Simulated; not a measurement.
# N2Gd2O2, r2SCAN with spin-orbit coupling: a self-consistent calculation at fixed positions

Program: an electronic-structure code (development build), plane waves with its own PAW datasets. The cell is a known structure type with other elements put in, at an estimated volume. It was generated, and needn't be a real material.

## Input

Lengths are in Å, energies in eV and positions fractional. Keys for the starting density, mixing and convergence are left out.

```yaml
crystal:
  lattice:
    - [3.562974, 0.0, 0.0]
    - [0.0, 3.562974, 0.0]
    - [0.0, 0.0, 6.661483]
  atoms:
    - { symbol: "N", position: [0.0, 0.5, 0.635] }
    - { symbol: "N", position: [0.5, 0.0, 0.365] }
    - { symbol: Gd, position: [0.0, 0.5, 0.17], spin: 7, spin_axis: [0.0, 0.0, 1.0] }
    - { symbol: Gd, position: [0.5, 0.0, 0.83], spin: 7, spin_axis: [0.0, 0.0, 1.0] }
    - { symbol: O, position: [0.0, 0.0, 0.0] }
    - { symbol: O, position: [0.5, 0.5, 0.0] }
kpoints:
  mp_grid: { grid: [5, 5, 3], shift: [0.0, 0.0, 0.5] }
magnetization:
  noncollinear: true
  spin_orbit: true
scf:
  occupations: { method: fermi_dirac, width: 0.0425 }
hamiltonian:
  pseudopotentials: { kind: paw_fr }
  xc: r2scan
basis:
  ecutwfc: 500
```

## Result

- Free energy: -20563.0172 eV per cell, -3427.1695 eV per atom (its zero depends on the PAW datasets)
- Energy extrapolated to zero smearing: -20563.0141 eV per cell
- Valence electrons: 58
- k-points at the start of the run: 12
- Spin: spinor wavefunctions
- Total spin moment of the cell: about (0.0, 0.0, 9.9) μB

Electrons near each atom are the smooth valence density's integral over a sphere (radii in Å: N 1.02, Gd 1.40, O 0.95). The spheres may overlap, only waves up to 11 Å⁻¹ are summed, and the values aren't ionic charges. The spin moments are the program's own, under a smooth weight round each atom that overlaps its neighbours', so an atom can show some of a neighbour's spin and they needn't add up to the total.

| Atom | Electrons | Spin moment (x, y, z), μB |
|---|---|---|
| N 1 | 4.32 | 0.00, 0.00, -1.64 |
| N 2 | 4.32 | 0.00, 0.00, -1.64 |
| Gd 3 | 16.16 | 0.00, 0.00, 6.62 |
| Gd 4 | 16.16 | 0.00, 0.00, 6.62 |
| O 5 | 5.97 | 0.00, 0.00, 0.46 |
| O 6 | 5.97 | 0.00, 0.00, 0.46 |

Long-wave Fourier components of the smooth valence density, as its integral over the cell times exp(-iG·r), in electrons:

| h k l | d, Å | Re | Im |
|---|---|---|---|
| 0 0 1 | 6.662 | 20.4 | 0.00 |
| 0 0 2 | 3.331 | -3.25 | 0.00 |
| 0 1 1 | 3.142 | 0.00 | 13.8 |
| 0 1 -1 | 3.142 | 0.00 | -13.8 |
| 1 0 1 | 3.142 | 0.00 | -13.8 |
| 1 0 -1 | 3.142 | 0.00 | 13.8 |
| 1 1 0 | 2.519 | -15.1 | 0.00 |
| 1 -1 0 | 2.519 | -15.1 | 0.00 |
| 0 1 2 | 2.433 | 0.00 | 19.6 |
| 0 1 -2 | 2.433 | 0.00 | -19.6 |
| 1 0 2 | 2.433 | 0.00 | -19.6 |
| 1 0 -2 | 2.433 | 0.00 | 19.6 |
| 1 1 1 | 2.357 | 2.98 | 0.00 |
| 1 1 -1 | 2.357 | 2.98 | 0.00 |

This state isn't known to be the ground state.
